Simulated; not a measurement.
# NiCe, ωPBEh: a self-consistent calculation at fixed positions

Program: an electronic-structure code (development build), plane waves with its own PAW datasets. The cell is a known structure type with other elements put in, at an estimated volume. It was generated, and needn't be a real material.

## Input

Lengths are in Å, energies in eV and positions fractional. Keys for the starting density, mixing and convergence are left out.

```yaml
crystal:
  lattice:
    - [3.482619, 0.0, 0.0]
    - [0.0, 3.482619, 0.0]
    - [0.0, 0.0, 3.482619]
  atoms:
    - { symbol: Ni, position: [0.5, 0.5, 0.5], spin: 2.0 }
    - { symbol: Ce, position: [0.0, 0.0, 0.0], spin: -1.0 }
kpoints:
  mp_grid: { grid: [5, 5, 5], shift: [0, 0, 0] }
magnetization:
  spin_polarized: true
scf:
  occupations: { method: gaussian, width: 0.2356 }
hamiltonian:
  pseudopotentials: { kind: paw }
  xc: wpbeh
basis:
  ecutwfc: 420
```

## Result

- Free energy: -12412.7734 eV per cell, -6206.3867 eV per atom (its zero depends on the PAW datasets)
- Energy extrapolated to zero smearing: -12412.7505 eV per cell
- Valence electrons: 30
- k-points at the start of the run: 10
- Spin: collinear
- Total spin moment of the cell: about -0.6 μB

Electrons near each atom are the smooth valence density's integral over a sphere (radii in Å: Ni 1.38, Ce 1.40). The spheres may overlap, only waves up to 11 Å⁻¹ are summed, and the values aren't ionic charges. The spin moments are the program's own, from other spheres that don't overlap.

| Atom | Electrons | Spin moment, μB |
|---|---|---|
| Ni 1 | 17.50 | 0.78 |
| Ce 2 | 9.35 | -1.12 |

Long-wave Fourier components of the smooth valence density, as the integral over the cell of the density times exp(-iG·r), in electrons:

| h k l | d, Å | Re | Im |
|---|---|---|---|
| 0 0 1 | 3.483 | -8.86 | 0.00 |
| 0 1 0 | 3.483 | -8.88 | 0.00 |
| 1 0 0 | 3.483 | -8.86 | 0.00 |
| 0 1 1 | 2.463 | 15.2 | 0.00 |
| 0 1 -1 | 2.463 | 15.2 | 0.00 |
| 1 0 1 | 2.463 | 15.2 | 0.00 |
| 1 0 -1 | 2.463 | 15.2 | 0.00 |
| 1 1 0 | 2.463 | 15.2 | 0.00 |
| 1 -1 0 | 2.463 | 15.2 | 0.00 |
| 1 1 1 | 2.011 | -8.85 | 0.00 |
| 1 1 -1 | 2.011 | -8.85 | 0.00 |
| 1 -1 1 | 2.011 | -8.85 | 0.00 |
| 1 -1 -1 | 2.011 | -8.82 | 0.00 |
| 0 0 2 | 1.741 | 9.81 | 0.00 |

This state isn't known to be the ground state. A hybrid can settle in a wrong state on a partly filled d or f shell, so these values are doubtful.
